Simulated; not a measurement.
# KBr2Ba2Au4Sn4, r2SCAN: a self-consistent calculation at fixed positions

Program: an electronic-structure code (development build), plane waves with its own PAW datasets. The cell is a stack of two films. It was generated, and needn't be a real material.

## Input

Lengths are in Å, energies in eV and positions fractional. Keys for the starting density, mixing and convergence are left out.

```yaml
crystal:
  lattice:
    - [10.014337, 0.066608, 0.053613]
    - [-0.028561, -4.288569, -0.015252]
    - [0.04456, 0.029563, 8.363844]
  atoms:
    - { symbol: K, position: [0.74366, 0.012257, 0.129134] }
    - { symbol: Br, position: [0.100317, 0.494494, 0.105449] }
    - { symbol: Br, position: [0.417237, 0.444508, 0.127685] }
    - { symbol: Ba, position: [0.013129, 0.568773, 0.794234] }
    - { symbol: Ba, position: [0.552601, 0.008668, 0.458198] }
    - { symbol: Au, position: [0.392087, 0.553231, 0.797079] }
    - { symbol: Au, position: [0.126485, 0.046238, 0.434934] }
    - { symbol: Au, position: [0.771365, 0.523265, 0.43633] }
    - { symbol: Au, position: [0.776844, 0.064685, 0.788827] }
    - { symbol: Sn, position: [0.628294, 0.5362, 0.768055] }
    - { symbol: Sn, position: [0.888326, 0.035818, 0.439255] }
    - { symbol: Sn, position: [0.278309, 0.524412, 0.456756] }
    - { symbol: Sn, position: [0.28989, 0.031946, 0.807716] }
kpoints:
  mp_grid: { grid: [2, 4, 2], shift: [0.5, 0.5, 0.5] }
magnetization:
  spin_polarized: false
scf:
  occupations: { method: fermi_dirac }
  lower_state_search: "off"
hamiltonian:
  pseudopotentials: { kind: paw }
  xc: r2scan
basis:
  ecutwfc: 500
```

## Result

- Free energy: -95868.1380 eV per cell, -7374.4722 eV per atom (its zero depends on the PAW datasets)
- Energy extrapolated to zero smearing: -95868.0319 eV per cell
- Valence electrons: 175
- k-points at the start of the run: 8
- Spin: not polarised

Electrons near each atom are the smooth valence density's integral over a sphere (radii in Å: K 1.40, Br 1.40, Ba 1.40, Au 1.40, Sn 1.40). The spheres may overlap, only waves up to 11 Å⁻¹ are summed, and the values aren't ionic charges.

| Atom | Electrons |
|---|---|
| K 1 | 7.92 |
| Br 2 | 6.13 |
| Br 3 | 6.05 |
| Ba 4 | 7.44 |
| Ba 5 | 7.45 |
| Au 6 | 18.37 |
| Au 7 | 18.05 |
| Au 8 | 18.19 |
| Au 9 | 18.03 |
| Sn 10 | 12.54 |
| Sn 11 | 12.74 |
| Sn 12 | 12.26 |
| Sn 13 | 12.57 |

Long-wave Fourier components of the smooth valence density, as its integral over the cell times exp(-iG·r), in electrons:

| h k l | d, Å | Re | Im |
|---|---|---|---|
| 1 0 0 | 10.013 | -0.82 | 7.25 |
| 0 0 1 | 8.363 | -32.4 | 28.5 |
| 1 0 1 | 6.453 | -15.5 | -24.0 |
| 1 0 -1 | 6.386 | -15.9 | 15.1 |
| 2 0 0 | 5.007 | -37.4 | 12.1 |
| 2 0 1 | 4.316 | -1.68 | -0.78 |
| 0 1 0 | 4.288 | -2.95 | -3.74 |
| 2 0 -1 | 4.276 | 23.7 | 10.5 |
| 0 0 2 | 4.182 | -5.63 | 48.2 |
| 1 -1 0 | 3.961 | 21.2 | 16.4 |
| 1 1 0 | 3.923 | 26.9 | 3.03 |
| 1 0 2 | 3.873 | 21.9 | 0.87 |
| 1 0 -2 | 3.844 | 18.2 | -10.2 |
| 0 1 -1 | 3.827 | -1.22 | 7.52 |

This state isn't known to be the ground state.
